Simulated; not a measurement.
# PClSe3Cu3, PBE0: a self-consistent calculation at fixed positions

Program: an electronic-structure code (development build), plane waves with its own PAW datasets. The cell is a known structure type with other elements put in, then strained and with its atoms displaced. It was generated, and needn't be a real material.

## Input

Lengths are in Å, energies in eV and positions fractional. Keys for the starting density, mixing and convergence are left out.

```yaml
crystal:
  lattice:
    - [3.610058, 2.103663, 3.49233]
    - [-3.550004, 2.105272, 3.427592]
    - [0.03142, -4.270386, 3.497625]
  atoms:
    - { symbol: P, position: [0.28815, 0.212438, 0.253363] }
    - { symbol: Cl, position: [0.572563, 0.570593, 0.573391] }
    - { symbol: Se, position: [0.957043, 0.453019, 0.041106] }
    - { symbol: Se, position: [0.939855, 0.973522, 0.473546] }
    - { symbol: Se, position: [0.488993, 0.995237, 0.94948] }
    - { symbol: Cu, position: [0.76084, 0.176944, 0.790604] }
    - { symbol: Cu, position: [0.7796, 0.753614, 0.198535] }
    - { symbol: Cu, position: [0.173569, 0.797848, 0.793533] }
kpoints:
  mp_grid: { grid: [2, 2, 2], shift: [0, 0, 0] }
magnetization:
  spin_polarized: false
scf:
  occupations: { method: fermi_dirac }
hamiltonian:
  pseudopotentials: { kind: paw }
  xc: pbe0
basis:
  ecutwfc: 420
```

## Result

The hybrid ran on the mesh above. Its free energy and density were then corrected to a 4×4×4 mesh, by adding the change that a PBE run showed between the two meshes.

- Free energy: -38120.0968 eV per cell, -4765.0121 eV per atom (its zero depends on the PAW datasets)
- Valence electrons: 117
- k-points at the start of the run: 8
- Spin: not polarised

Electrons near each atom are the smooth valence density's integral over a sphere (radii in Å: P 1.39, Cl 1.28, Se 1.40, Cu 1.40). The spheres may overlap, only waves up to 11 Å⁻¹ are summed, and the values aren't ionic charges.

| Atom | Electrons |
|---|---|
| P 1 | 4.32 |
| Cl 2 | 6.26 |
| Se 3 | 15.41 |
| Se 4 | 15.16 |
| Se 5 | 15.72 |
| Cu 6 | 19.28 |
| Cu 7 | 19.19 |
| Cu 8 | 18.52 |

Long-wave Fourier components of the smooth valence density, as its integral over the cell times exp(-iG·r), in electrons:

| h k l | d, Å | Re | Im |
|---|---|---|---|
| 0 0 1 | 5.466 | 22.4 | 14.5 |
| 1 0 0 | 5.377 | 18.9 | 25.9 |
| 0 1 0 | 5.305 | 23.1 | 16.0 |
| 1 0 1 | 4.042 | 7.03 | -3.56 |
| 1 1 0 | 4.010 | 2.95 | 7.29 |
| 0 1 1 | 3.980 | 5.48 | 12.3 |
| 0 1 -1 | 3.655 | -15.0 | -14.5 |
| 1 0 -1 | 3.654 | -16.1 | 5.91 |
| 1 -1 0 | 3.580 | -15.1 | -4.51 |
| 1 1 1 | 3.472 | -34.3 | 36.3 |
| 1 1 -1 | 3.038 | -23.8 | -47.4 |
| 1 -1 1 | 3.008 | -35.6 | -42.1 |
| 1 -1 -1 | 2.982 | -36.1 | 34.0 |
| 0 0 2 | 2.733 | -7.98 | 7.66 |

This state isn't known to be the ground state.
